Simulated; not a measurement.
# Hg2Tb2, r2SCAN +U: a self-consistent calculation at fixed positions

Program: an electronic-structure code (development build), plane waves with its own PAW datasets. The cell is strained, with displaced atoms. It was generated, and needn't be a real material.

## Input

Lengths are in Å, energies in eV and positions fractional. Keys for the starting density, mixing and convergence are left out.

```yaml
crystal:
  lattice:
    - [3.683371, 0.02149, -3.66907]
    - [-0.000843, 3.700444, -0.022332]
    - [3.660344, -0.023175, 3.646043]
  atoms:
    - { symbol: Hg, position: [0.950725, 0.029987, 0.040656] }
    - { symbol: Hg, position: [0.467494, 0.025112, 0.452464] }
    - { symbol: Tb, position: [0.980022, 0.414505, 0.53928], spin: 6.0 }
    - { symbol: Tb, position: [0.562906, 0.491198, 0.014543], spin: 6.0 }
kpoints:
  mp_grid: { grid: [4, 5, 4], shift: [0.5, 0.5, 0.5] }
magnetization:
  spin_polarized: true
scf:
  occupations: { method: fermi_dirac }
hamiltonian:
  pseudopotentials: { kind: paw }
  xc: r2scan
  hubbard:
    projectors: all-electron-ortho-atomic
    sites: [{ species: Tb, l: f, u_eff: 6.33 }]
basis:
  ecutwfc: 500
```

## Result

- Free energy: -47570.1612 eV per cell, -11892.5403 eV per atom (its zero depends on the PAW datasets)
- Energy extrapolated to zero smearing: -47570.1173 eV per cell
- Valence electrons: 78
- k-points at the start of the run: 40
- Spin: collinear
- Total spin moment of the cell: about 13.1 μB

Electrons near each atom are the smooth valence density's integral over a sphere (radii in Å: Hg 1.40, Tb 1.40). The spheres may overlap, only waves up to 11 Å⁻¹ are summed, and the values aren't ionic charges. The spin moments are the program's own, from other spheres that don't overlap.

| Atom | Electrons | Spin moment, μB |
|---|---|---|
| Hg 1 | 18.86 | 0.01 |
| Hg 2 | 18.76 | 0.01 |
| Tb 3 | 16.73 | 6.26 |
| Tb 4 | 16.82 | 6.15 |

Long-wave Fourier components of the smooth valence density, as its integral over the cell times exp(-iG·r), in electrons:

| h k l | d, Å | Re | Im |
|---|---|---|---|
| 1 0 0 | 5.199 | 0.64 | 9.68 |
| 0 0 1 | 5.166 | 0.59 | -6.87 |
| 0 1 0 | 3.700 | 4.10 | -12.6 |
| 1 0 1 | 3.672 | 2.48 | 15.6 |
| 1 0 -1 | 3.657 | 1.87 | 5.55 |
| 1 1 0 | 3.026 | 1.71 | -9.99 |
| 0 1 -1 | 3.021 | -1.99 | 12.8 |
| 1 -1 0 | 3.003 | -0.91 | 1.14 |
| 0 1 1 | 2.996 | -1.60 | -3.38 |
| 1 1 -1 | 2.617 | 36.9 | 6.80 |
| 1 -1 1 | 2.607 | 35.9 | -2.06 |
| 1 1 1 | 2.606 | 39.6 | 2.09 |
| 2 0 0 | 2.599 | 35.8 | 6.02 |
| 1 -1 -1 | 2.586 | 38.0 | 2.92 |

This state isn't known to be the ground state. An open f shell has many self-consistent states, and a run often ends in a higher one.
